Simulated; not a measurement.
# H, a composed functional: a self-consistent calculation at fixed positions

Program: an electronic-structure code (development build), plane waves with its own PAW datasets. The system is an isolated atom, molecule or cluster in a periodic box.

## Input

Lengths are in Å, energies in eV and positions fractional. Keys for the starting density, mixing and convergence are left out.

```yaml
crystal:
  lattice:
    - [8.540592, 0.0, 0.0]
    - [0.0, 9.014919, 0.0]
    - [0.0, 0.0, 10.576506]
  atoms:
    - { symbol: H, position: [0.199767, 0.384251, 0.858176] }
kpoints:
  mp_grid: { grid: [1, 1, 1], shift: [0.0, 0.0, 0.0] }
magnetization:
  spin_polarized: false
scf:
  occupations: { method: fermi_dirac }
  lower_state_search: "off"
hamiltonian:
  pseudopotentials: { kind: paw }
  xc: { exchange: b88, correlation: lyp }
basis:
  ecutwfc: 420
```

## Result

- Free energy: -12.7244 eV per cell, -12.7244 eV per atom (its zero depends on the PAW datasets)
- Energy extrapolated to zero smearing: -12.6551 eV per cell
- Valence electrons: 1
- k-points at the start of the run: 1
- Spin: not polarised

Electrons near each atom are the smooth valence density's integral over a sphere (radii in Å: H 0.66). The spheres may overlap, only waves up to 11 Å⁻¹ are summed, and the values aren't ionic charges.

| Atom | Electrons |
|---|---|
| H 1 | 0.42 |

Long-wave Fourier components of the smooth valence density, as its integral over the cell times exp(-iG·r), in electrons:

| h k l | d, Å | Re | Im |
|---|---|---|---|
| 0 0 1 | 10.576 | 0.59 | 0.73 |
| 0 1 0 | 9.015 | -0.69 | -0.61 |
| 1 0 0 | 8.541 | 0.28 | -0.87 |
| 0 1 1 | 6.861 | 0.04 | -0.87 |
| 0 1 -1 | 6.861 | -0.86 | 0.14 |
| 1 0 1 | 6.645 | 0.81 | -0.31 |
| 1 0 -1 | 6.645 | -0.47 | -0.72 |
| 1 1 0 | 6.200 | -0.73 | 0.43 |
| 1 -1 0 | 6.200 | 0.34 | 0.78 |
| 1 1 1 | 5.349 | -0.75 | -0.28 |
| 1 1 -1 | 5.349 | -0.12 | 0.79 |
| 1 -1 1 | 5.349 | -0.37 | 0.71 |
| 1 -1 -1 | 5.349 | 0.77 | 0.21 |
| 0 0 2 | 5.288 | -0.17 | 0.78 |

This state isn't known to be the ground state.
